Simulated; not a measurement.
# Si2S2Gd2, PBE0: a self-consistent calculation at fixed positions

Program: an electronic-structure code (development build), plane waves with its own PAW datasets. The cell is a known structure type with other elements put in, then strained and with its atoms displaced. It was generated, and needn't be a real material.

## Input

Lengths are in Å, energies in eV and positions fractional. Keys for the starting density, mixing and convergence are left out.

```yaml
crystal:
  lattice:
    - [3.704431, 0.01726, -0.00905]
    - [0.01726, 3.712627, 0.013847]
    - [-0.020878, 0.031943, 8.56987]
  atoms:
    - { symbol: Si, position: [0.015752, 0.999904, 0.995031] }
    - { symbol: Si, position: [0.487195, 0.530295, 0.004475] }
    - { symbol: S, position: [0.501478, 0.986648, 0.625547] }
    - { symbol: S, position: [0.000243, 0.530518, 0.386563] }
    - { symbol: Gd, position: [0.459934, 0.012185, 0.269623], spin: 7.0 }
    - { symbol: Gd, position: [0.044714, 0.486789, 0.726676], spin: 7.0 }
kpoints:
  mp_grid: { grid: [3, 3, 1], shift: [0, 0, 0] }
magnetization:
  spin_polarized: true
scf:
  occupations: { method: fermi_dirac, width: 0.1151 }
hamiltonian:
  pseudopotentials: { kind: paw }
  xc: pbe0
basis:
  ecutwfc: 420
```

## Result

The hybrid ran on the mesh above. Its free energy and density were then corrected to a 5×5×2 mesh, by adding the change that a PBE run showed between the two meshes.

- Free energy: -21752.1711 eV per cell, -3625.3618 eV per atom (its zero depends on the PAW datasets)
- Valence electrons: 56
- k-points at the start of the run: 5
- Spin: collinear
- Total spin moment of the cell: about 14.8 μB

Electrons near each atom are the smooth valence density's integral over a sphere (radii in Å: Si 1.40, S 1.32, Gd 1.40). The spheres may overlap, only waves up to 11 Å⁻¹ are summed, and the values aren't ionic charges. The spin moments are the program's own, from other spheres that don't overlap.

| Atom | Electrons | Spin moment, μB |
|---|---|---|
| Si 1 | 3.38 | 0.04 |
| Si 2 | 3.33 | 0.16 |
| S 3 | 5.47 | -0.01 |
| S 4 | 5.45 | -0.02 |
| Gd 5 | 15.74 | 7.06 |
| Gd 6 | 15.77 | 7.05 |

Long-wave Fourier components of the smooth valence density, as its integral over the cell times exp(-iG·r), in electrons:

| h k l | d, Å | Re | Im |
|---|---|---|---|
| 0 0 1 | 8.570 | -5.61 | 0.27 |
| 0 0 2 | 4.285 | -20.8 | -0.63 |
| 0 1 0 | 3.712 | 0.17 | -0.59 |
| 1 0 0 | 3.704 | -0.01 | -6.76 |
| 0 1 1 | 3.416 | 0.78 | -18.3 |
| 1 0 -1 | 3.406 | -0.66 | -17.1 |
| 0 1 -1 | 3.397 | 0.17 | 18.0 |
| 1 0 1 | 3.394 | -0.07 | 18.0 |
| 0 0 3 | 2.857 | 12.5 | -0.10 |
| 0 1 2 | 2.816 | -0.75 | 2.33 |
| 1 0 -2 | 2.809 | 0.70 | 4.95 |
| 1 0 2 | 2.796 | 0.36 | 4.59 |
| 0 1 -2 | 2.795 | -0.19 | 1.10 |
| 1 1 0 | 2.635 | -20.8 | 0.31 |

This state isn't known to be the ground state.
